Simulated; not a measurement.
# Cd2P2S6, PBE: a self-consistent calculation at fixed positions

Program: an electronic-structure code (development build), plane waves with its own PAW datasets. The cell matches entry 2101404 of the Crystallography Open Database, at 1.024 times its volume per atom.

## Input

Lengths are in Å, energies in eV and positions fractional. Keys for the starting density, mixing and convergence are left out.

```yaml
crystal:
  lattice:
    - [3.136723, 5.432962, 0.0]
    - [-3.136723, 5.432962, 0.0]
    - [-3.136723, 1.810984, 6.548283]
  atoms:
    - { symbol: Cd, position: [0.3291, 0.3418, 0.9873] }
    - { symbol: Cd, position: [0.67128, 0.65744, 0.01394] }
    - { symbol: P, position: [0.0567, 0.8866, 0.17] }
    - { symbol: P, position: [0.9424, 0.1152, 0.8271] }
    - { symbol: S, position: [0.7651, 0.1362, 0.2603] }
    - { symbol: S, position: [0.0987, 0.5048, 0.2603] }
    - { symbol: S, position: [0.3965, 0.8384, 0.2603] }
    - { symbol: S, position: [0.2303, 0.8648, 0.7413] }
    - { symbol: S, position: [0.9049, 0.489, 0.7413] }
    - { symbol: S, position: [0.6061, 0.1636, 0.7413] }
kpoints:
  mp_grid: { grid: [4, 4, 3], shift: [0.0, 0.5, 0.0] }
magnetization:
  spin_polarized: false
scf:
  occupations: { method: fermi_dirac }
  lower_state_search: "off"
hamiltonian:
  pseudopotentials: { kind: paw }
  xc: pbe
basis:
  ecutwfc: 420
```

## Result

- Free energy: -23436.6988 eV per cell, -2343.6699 eV per atom (its zero depends on the PAW datasets)
- Energy extrapolated to zero smearing: -23436.6988 eV per cell
- Valence electrons: 86
- k-points at the start of the run: 24
- Spin: not polarised

Electrons near each atom are the smooth valence density's integral over a sphere (radii in Å: Cd 1.40, P 1.39, S 1.32). The spheres may overlap, only waves up to 11 Å⁻¹ are summed, and the values aren't ionic charges.

| Atom | Electrons |
|---|---|
| Cd 1 | 18.62 |
| Cd 2 | 18.61 |
| P 3 | 5.33 |
| P 4 | 5.46 |
| S 5 | 5.38 |
| S 6 | 5.38 |
| S 7 | 5.38 |
| S 8 | 5.41 |
| S 9 | 5.41 |
| S 10 | 5.41 |

Long-wave Fourier components of the smooth valence density, as its integral over the cell times exp(-iG·r), in electrons:

| h k l | d, Å | Re | Im |
|---|---|---|---|
| 0 0 1 | 6.548 | 37.9 | -0.10 |
| 0 1 1 | 5.236 | -8.65 | 0.04 |
| 1 0 0 | 5.236 | -8.66 | 0.03 |
| 1 1 0 | 5.236 | -8.66 | -0.03 |
| 0 1 0 | 4.754 | -11.9 | -0.29 |
| 1 0 -1 | 4.754 | -11.9 | -0.30 |
| 1 1 1 | 4.754 | -11.9 | 0.30 |
| 1 1 -1 | 3.643 | -12.7 | -0.26 |
| 1 0 1 | 3.643 | -12.7 | 0.26 |
| 0 1 2 | 3.643 | -12.7 | 0.26 |
| 0 0 2 | 3.274 | 8.25 | -0.08 |
| 0 1 -1 | 3.184 | -18.9 | -0.10 |
| 1 0 -2 | 3.184 | -18.9 | -0.10 |
| 1 1 2 | 3.184 | -18.9 | 0.10 |

This state isn't known to be the ground state.
